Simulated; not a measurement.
# C2N2H6, r2SCAN: a self-consistent calculation at fixed positions

Program: an electronic-structure code (development build), plane waves with its own PAW datasets. The system is an isolated atom, molecule or cluster in a periodic box.

## Input

Lengths are in Å, energies in eV and positions fractional. Keys for the starting density, mixing and convergence are left out.

```yaml
crystal:
  lattice:
    - [11.605587, 0.0, 0.0]
    - [0.0, 12.132001, 0.0]
    - [0.0, 0.0, 10.477628]
  atoms:
    - { symbol: C, position: [0.403708658, 0.409787009, 0.560424994] }
    - { symbol: "N", position: [0.520067009, 0.411641813, 0.474271108] }
    - { symbol: "N", position: [0.509046106, 0.518350245, 0.407591241] }
    - { symbol: C, position: [0.591055678, 0.583246233, 0.433485136] }
    - { symbol: H, position: [0.411477383, 0.327604874, 0.612104007] }
    - { symbol: H, position: [0.342464581, 0.411468091, 0.5022906] }
    - { symbol: H, position: [0.411025997, 0.469244752, 0.620667722] }
    - { symbol: H, position: [0.505856263, 0.35667727, 0.403046085] }
    - { symbol: H, position: [0.657535419, 0.568932721, 0.488598067] }
    - { symbol: H, position: [0.578332972, 0.672395126, 0.379332278] }
kpoints:
  mp_grid: { grid: [1, 1, 1], shift: [0.0, 0.0, 0.0] }
magnetization:
  spin_polarized: false
scf:
  occupations: { method: fixed }
  lower_state_search: "off"
hamiltonian:
  pseudopotentials: { kind: paw }
  xc: r2scan
basis:
  ecutwfc: 500
```

## Result

- Free energy: -1366.0987 eV per cell, -136.6099 eV per atom (its zero depends on the PAW datasets)
- Valence electrons: 24
- k-points at the start of the run: 1
- Spin: not polarised

Electrons near each atom are the smooth valence density's integral over a sphere (radii in Å: C 1.06, N 1.02, H 0.66). The spheres may overlap, only waves up to 11 Å⁻¹ are summed, and the values aren't ionic charges.

| Atom | Electrons |
|---|---|
| C 1 | 4.73 |
| N 2 | 5.28 |
| N 3 | 5.38 |
| C 4 | 4.79 |
| H 5 | 0.82 |
| H 6 | 1.11 |
| H 7 | 1.06 |
| H 8 | 0.98 |
| H 9 | 1.02 |
| H 10 | 0.73 |

Long-wave Fourier components of the smooth valence density, as its integral over the cell times exp(-iG·r), in electrons:

| h k l | d, Å | Re | Im |
|---|---|---|---|
| 0 1 0 | 12.132 | -19.8 | -3.21 |
| 1 0 0 | 11.606 | -20.6 | 0.26 |
| 0 0 1 | 10.478 | -20.7 | -3.57 |
| 1 1 0 | 8.386 | 13.8 | 2.65 |
| 1 -1 0 | 8.386 | 20.5 | -3.19 |
| 0 1 1 | 7.930 | 19.4 | 6.25 |
| 0 1 -1 | 7.930 | 14.8 | -0.13 |
| 1 0 1 | 7.777 | 20.5 | 3.24 |
| 1 0 -1 | 7.777 | 14.9 | -3.84 |
| 1 1 1 | 6.547 | -15.8 | -5.76 |
| 1 1 -1 | 6.547 | -7.94 | 0.82 |
| 1 -1 1 | 6.547 | -18.0 | 0.08 |
| 1 -1 -1 | 6.547 | -17.2 | 6.13 |
| 0 2 0 | 6.066 | 10.4 | 4.54 |

This state isn't known to be the ground state.
